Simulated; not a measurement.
# Gd2Sb2, PBE +U: a self-consistent calculation at fixed positions

Program: an electronic-structure code (development build), plane waves with its own PAW datasets. The cell is a known structure type with other elements put in, at an estimated volume. It was generated, and needn't be a real material.

## Input

Lengths are in Å, energies in eV and positions fractional. Keys for the starting density, mixing and convergence are left out.

```yaml
crystal:
  lattice:
    - [6.23510661, 3.1175533, 3.1175533]
    - [3.1175533, 6.23510661, 3.1175533]
    - [3.1175533, 3.1175533, 6.23510661]
  atoms:
    - { symbol: Gd, position: [0.0, 0.0, 0.0], spin: 7.0 }
    - { symbol: Gd, position: [0.5, 0.5, 0.5], spin: -7.0 }
    - { symbol: Sb, position: [0.25, 0.25, 0.25] }
    - { symbol: Sb, position: [0.75, 0.75, 0.75] }
kpoints:
  mp_grid: { grid: [5, 5, 5], shift: [0.5, 0.5, 0.5] }
magnetization:
  spin_polarized: true
scf:
  occupations: { method: fermi_dirac }
hamiltonian:
  pseudopotentials: { kind: paw }
  xc: pbe
  hubbard:
    projectors: all-electron-ortho-atomic
    sites: [{ species: Gd, l: f, u_eff: 5.82 }]
basis:
  ecutwfc: 420
```

## Result

- Free energy: -31637.7169 eV per cell, -7909.4292 eV per atom (its zero depends on the PAW datasets)
- Energy extrapolated to zero smearing: -31637.7050 eV per cell
- Valence electrons: 66
- k-points at the start of the run: 19
- Spin: collinear
- Total spin moment of the cell: about 0.0 μB

Electrons near each atom are the smooth valence density's integral over a sphere (radii in Å: Gd 1.40, Sb 1.40). The spheres may overlap, only waves up to 11 Å⁻¹ are summed, and the values aren't ionic charges. The spin moments are the program's own, from other spheres that don't overlap.

| Atom | Electrons | Spin moment, μB |
|---|---|---|
| Gd 1 | 15.64 | 7.09 |
| Gd 2 | 15.64 | -7.09 |
| Sb 3 | 13.30 | 0.00 |
| Sb 4 | 13.30 | 0.00 |

Long-wave Fourier components of the smooth valence density, as its integral over the cell times exp(-iG·r), in electrons:

| h k l | d, Å | Re | Im |
|---|---|---|---|
| 0 1 1 | 3.600 | 3.24 | 0.00 |
| 1 0 1 | 3.600 | 3.24 | 0.00 |
| 1 1 0 | 3.600 | 3.24 | 0.00 |
| 2 2 2 | 3.600 | 3.25 | 0.00 |
| 1 2 1 | 3.118 | 39.7 | 0.00 |
| 2 1 1 | 3.118 | 39.7 | 0.00 |
| 1 1 2 | 3.118 | 39.7 | 0.00 |
| 1 -1 0 | 2.204 | 28.0 | 0.00 |
| 0 1 -1 | 2.204 | 28.0 | 0.00 |
| 1 0 -1 | 2.204 | 28.0 | 0.00 |
| 3 3 2 | 2.204 | 28.0 | 0.00 |
| 2 3 3 | 2.204 | 28.0 | 0.00 |
| 3 2 3 | 2.204 | 28.0 | 0.00 |
| 0 0 2 | 1.880 | 1.10 | 0.00 |

This state isn't known to be the ground state.
